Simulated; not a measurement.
# Lu2Si2Ge, PBEsol: a self-consistent calculation at fixed positions

Program: an electronic-structure code (development build), plane waves with its own PAW datasets. The cell is a known structure type with other elements put in, at an estimated volume. It was generated, and needn't be a real material.

## Input

Lengths are in Å, energies in eV and positions fractional. Keys for the starting density, mixing and convergence are left out.

```yaml
crystal:
  lattice:
    - [0.0, 0.0, 4.069104]
    - [4.279627, -2.879188, 2.034552]
    - [4.279627, 2.879188, -2.034552]
  atoms:
    - { symbol: Lu, position: [0.5, 0.71113, 0.71113] }
    - { symbol: Lu, position: [0.5, 0.28887, 0.28887] }
    - { symbol: Si, position: [0.7893, 0.7107, 0.2893] }
    - { symbol: Si, position: [0.2107, 0.2893, 0.7107] }
    - { symbol: Ge, position: [0.0, 0.0, 0.0] }
kpoints:
  mp_grid: { grid: [5, 4, 4], shift: [0.0, 0.5, 0.5] }
magnetization:
  spin_polarized: false
scf:
  occupations: { method: fermi_dirac }
  lower_state_search: "off"
hamiltonian:
  pseudopotentials: { kind: paw }
  xc: pbesol
basis:
  ecutwfc: 420
```

## Result

- Free energy: -34722.7378 eV per cell, -6944.5476 eV per atom (its zero depends on the PAW datasets)
- Energy extrapolated to zero smearing: -34722.7105 eV per cell
- Valence electrons: 72
- k-points at the start of the run: 26
- Spin: not polarised

Electrons near each atom are the smooth valence density's integral over a sphere (radii in Å: Lu 1.40, Si 1.40, Ge 1.40). The spheres may overlap, only waves up to 11 Å⁻¹ are summed, and the values aren't ionic charges.

| Atom | Electrons |
|---|---|
| Lu 1 | 22.90 |
| Lu 2 | 22.90 |
| Si 3 | 3.44 |
| Si 4 | 3.44 |
| Ge 5 | 12.95 |

Long-wave Fourier components of the smooth valence density, as its integral over the cell times exp(-iG·r), in electrons:

| h k l | d, Å | Re | Im |
|---|---|---|---|
| 0 0 1 | 4.778 | 0.40 | 0.00 |
| 0 1 0 | 4.778 | 0.40 | 0.00 |
| 0 1 1 | 4.280 | -20.1 | 0.00 |
| 1 0 -1 | 3.675 | 16.5 | 0.00 |
| 1 1 0 | 3.675 | 16.5 | 0.00 |
| 1 0 0 | 3.323 | -25.4 | 0.00 |
| 1 1 -1 | 3.323 | -25.4 | 0.00 |
| 0 1 -1 | 2.879 | 41.2 | 0.00 |
| 1 0 -2 | 2.625 | 37.0 | 0.00 |
| 1 1 1 | 2.625 | 37.0 | 0.00 |
| 1 2 0 | 2.625 | 37.0 | 0.00 |
| 1 -1 -1 | 2.625 | 37.0 | 0.00 |
| 0 1 2 | 2.557 | 29.0 | 0.00 |
| 0 2 1 | 2.557 | 29.0 | 0.00 |

This state isn't known to be the ground state.
